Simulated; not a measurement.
# Cu2O6C2H4, PBE: a self-consistent calculation at fixed positions

Program: an electronic-structure code (development build), plane waves with its own PAW datasets. The cell is strained, with displaced atoms. It was generated, and needn't be a real material.

## Input

Lengths are in Å, energies in eV and positions fractional. Keys for the starting density, mixing and convergence are left out.

```yaml
crystal:
  lattice:
    - [3.135299, -0.004681, 0.010028]
    - [-0.008533, 5.718646, 0.047908]
    - [-1.404998, 0.059347, 6.972378]
  atoms:
    - { symbol: Cu, position: [0.507484, 0.491326, 0.501932] }
    - { symbol: Cu, position: [0.503836, 0.997779, 0.49635] }
    - { symbol: O, position: [0.107872, 0.752025, 0.440377] }
    - { symbol: O, position: [0.896135, 0.262052, 0.557342] }
    - { symbol: O, position: [0.411103, 0.432952, 0.230809] }
    - { symbol: O, position: [0.566604, 0.934301, 0.770789] }
    - { symbol: O, position: [0.576582, 0.557925, 0.769041] }
    - { symbol: O, position: [0.426733, 0.067846, 0.222545] }
    - { symbol: C, position: [0.411787, 0.260108, 0.158147] }
    - { symbol: C, position: [0.591632, 0.751076, 0.850655] }
    - { symbol: H, position: [0.396968, 0.245859, 0.00396] }
    - { symbol: H, position: [0.582192, 0.746685, 0.99407] }
    - { symbol: H, position: [0.043414, 0.749149, 0.313981] }
    - { symbol: H, position: [0.937559, 0.2517, 0.677364] }
kpoints:
  mp_grid: { grid: [6, 3, 3], shift: [0.5, 0.5, 0.5] }
magnetization:
  spin_polarized: false
scf:
  occupations: { method: gaussian, width: 0.0662 }
  lower_state_search: "off"
hamiltonian:
  pseudopotentials: { kind: paw }
  xc: pbe
total_charge: -1
basis:
  ecutwfc: 420
```

## Result

- Free energy: -17206.3573 eV per cell, -1229.0255 eV per atom (its zero depends on the PAW datasets)
- Energy extrapolated to zero smearing: -17206.3475 eV per cell
- Valence electrons: 87
- k-points at the start of the run: 27
- Spin: not polarised

Electrons near each atom are the smooth valence density's integral over a sphere (radii in Å: Cu 1.40, O 0.95, C 1.06, H 0.66). The spheres may overlap, only waves up to 11 Å⁻¹ are summed, and the values aren't ionic charges.

| Atom | Electrons |
|---|---|
| Cu 1 | 19.71 |
| Cu 2 | 19.39 |
| O 3 | 6.01 |
| O 4 | 6.09 |
| O 5 | 6.27 |
| O 6 | 6.15 |
| O 7 | 6.04 |
| O 8 | 6.17 |
| C 9 | 6.70 |
| C 10 | 6.13 |
| H 11 | 0.91 |
| H 12 | 0.98 |
| H 13 | 1.33 |
| H 14 | 1.48 |

Long-wave Fourier components of the smooth valence density, as its integral over the cell times exp(-iG·r), in electrons:

| h k l | d, Å | Re | Im |
|---|---|---|---|
| 0 0 1 | 6.976 | -38.4 | -0.33 |
| 0 1 0 | 5.718 | -0.63 | -1.06 |
| 0 1 1 | 4.459 | -7.44 | -0.01 |
| 0 1 -1 | 4.387 | 8.35 | 1.39 |
| 0 0 2 | 3.488 | 18.7 | 0.13 |
| 1 0 0 | 3.075 | -42.2 | 0.48 |
| 1 0 -1 | 3.041 | 29.1 | -1.09 |
| 0 1 2 | 3.000 | -12.8 | 0.79 |
| 0 1 -2 | 2.956 | 12.9 | -1.34 |
| 0 2 0 | 2.859 | 25.5 | 3.22 |
| 1 1 0 | 2.709 | -0.75 | 0.27 |
| 1 -1 0 | 2.708 | -0.02 | -1.07 |
| 1 -1 -1 | 2.692 | 18.1 | 0.89 |
| 1 1 -1 | 2.677 | -19.3 | -0.66 |

This state isn't known to be the ground state.
